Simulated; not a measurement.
# EuMn2O4, revPBE: a self-consistent calculation at fixed positions

Program: an electronic-structure code (development build), plane waves with its own PAW datasets. The cell is a known structure type with other elements put in, at an estimated volume. It was generated, and needn't be a real material.

## Input

Lengths are in Å, energies in eV and positions fractional. Keys for the starting density, mixing and convergence are left out.

```yaml
crystal:
  lattice:
    - [3.62572743, 0.0, 0.0]
    - [-1.81286321, 3.13997497, 0.0]
    - [0.0, -2.0933133, 8.88008075]
  atoms:
    - { symbol: Eu, position: [0.0, 0.0, 0.0] }
    - { symbol: Mn, position: [0.21518, 0.43036, 0.64554] }
    - { symbol: Mn, position: [0.78482, 0.56964, 0.35446] }
    - { symbol: O, position: [0.1281, 0.2562, 0.3843] }
    - { symbol: O, position: [0.8719, 0.7438, 0.6157] }
    - { symbol: O, position: [0.2926, 0.5852, 0.8778] }
    - { symbol: O, position: [0.7074, 0.4148, 0.1222] }
kpoints:
  mp_grid: { grid: [6, 6, 2], shift: [0.0, 0.0, 0.0] }
magnetization:
  spin_polarized: false
scf:
  occupations: { method: methfessel_paxton, width: 0.0639 }
  lower_state_search: "off"
hamiltonian:
  pseudopotentials: { kind: paw }
  xc: revpbe
basis:
  ecutwfc: 420
```

## Result

- Free energy: -18846.6737 eV per cell, -2692.3820 eV per atom (its zero depends on the PAW datasets)
- Energy extrapolated to zero smearing: -18846.6743 eV per cell
- Valence electrons: 71
- k-points at the start of the run: 26
- Spin: not polarised

Electrons near each atom are the smooth valence density's integral over a sphere (radii in Å: Eu 1.40, Mn 1.40, O 0.95). The spheres may overlap, only waves up to 11 Å⁻¹ are summed, and the values aren't ionic charges.

| Atom | Electrons |
|---|---|
| Eu 1 | 14.82 |
| Mn 2 | 14.26 |
| Mn 3 | 14.26 |
| O 4 | 5.55 |
| O 5 | 5.55 |
| O 6 | 5.65 |
| O 7 | 5.65 |

Long-wave Fourier components of the smooth valence density, as its integral over the cell times exp(-iG·r), in electrons:

| h k l | d, Å | Re | Im |
|---|---|---|---|
| 0 0 1 | 8.880 | -2.00 | 0.00 |
| 0 0 2 | 4.440 | 7.94 | 0.00 |
| 0 1 -1 | 3.118 | 18.4 | 0.00 |
| 1 -1 0 | 3.118 | 18.4 | 0.00 |
| 1 0 0 | 3.118 | 18.4 | 0.00 |
| 0 1 0 | 3.056 | -17.4 | 0.00 |
| 1 0 -1 | 3.056 | -17.4 | 0.00 |
| 1 -1 1 | 3.056 | -17.4 | 0.00 |
| 0 0 3 | 2.960 | 27.4 | 0.00 |
| 0 1 -2 | 2.840 | 17.6 | 0.00 |
| 1 0 1 | 2.840 | 17.6 | 0.00 |
| 1 -1 -1 | 2.840 | 17.6 | 0.00 |
| 0 1 1 | 2.705 | 12.5 | 0.00 |
| 1 0 -2 | 2.705 | 12.5 | 0.00 |

A later search on this cell and these settings reached a state 2.2 meV per atom lower, so the state above isn't the ground state.
